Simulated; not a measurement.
# LiRh, a composed functional: a self-consistent calculation at fixed positions

Program: an electronic-structure code (development build), plane waves with its own PAW datasets. The cell is a known structure type with other elements put in, at an estimated volume. It was generated, and needn't be a real material.

## Input

Lengths are in Å, energies in eV and positions fractional. Keys for the starting density, mixing and convergence are left out.

```yaml
crystal:
  lattice:
    - [2.9402113, 0.0, 0.0]
    - [0.0, 2.9402113, 0.0]
    - [0.0, 0.0, 2.9402113]
  atoms:
    - { symbol: Li, position: [0.0, 0.0, 0.0] }
    - { symbol: Rh, position: [0.5, 0.5, 0.5] }
kpoints:
  mp_grid: { grid: [6, 6, 6], shift: [0.0, 0.0, 0.0] }
magnetization:
  spin_polarized: false
scf:
  occupations: { method: fermi_dirac, width: 0.0101 }
  lower_state_search: "off"
hamiltonian:
  pseudopotentials: { kind: paw }
  xc: { exchange: { b88: 0.39, pbe: 0.61 }, correlation: pbe }
basis:
  ecutwfc: 420
```

## Result

- Free energy: -6614.2315 eV per cell, -3307.1158 eV per atom (its zero depends on the PAW datasets)
- Energy extrapolated to zero smearing: -6614.2308 eV per cell
- Valence electrons: 20
- k-points at the start of the run: 20
- Spin: not polarised

Electrons near each atom are the smooth valence density's integral over a sphere (radii in Å: Li 1.40, Rh 1.40). The spheres may overlap, only waves up to 11 Å⁻¹ are summed, and the values aren't ionic charges.

| Atom | Electrons |
|---|---|
| Li 1 | 3.46 |
| Rh 2 | 16.13 |

Long-wave Fourier components of the smooth valence density, as the integral over the cell of the density times exp(-iG·r), in electrons:

| h k l | d, Å | Re | Im |
|---|---|---|---|
| 0 0 1 | 2.940 | -8.63 | 0.00 |
| 0 1 0 | 2.940 | -8.63 | 0.00 |
| 1 0 0 | 2.940 | -8.63 | 0.00 |
| 0 1 1 | 2.079 | 8.59 | 0.00 |
| 0 1 -1 | 2.079 | 8.59 | 0.00 |
| 1 0 1 | 2.079 | 8.59 | 0.00 |
| 1 0 -1 | 2.079 | 8.59 | 0.00 |
| 1 1 0 | 2.079 | 8.59 | 0.00 |
| 1 -1 0 | 2.079 | 8.59 | 0.00 |
| 1 1 1 | 1.698 | -3.67 | 0.00 |
| 1 1 -1 | 1.698 | -3.67 | 0.00 |
| 1 -1 1 | 1.698 | -3.67 | 0.00 |
| 1 -1 -1 | 1.698 | -3.67 | 0.00 |
| 0 0 2 | 1.470 | 4.82 | 0.00 |

This state isn't known to be the ground state.
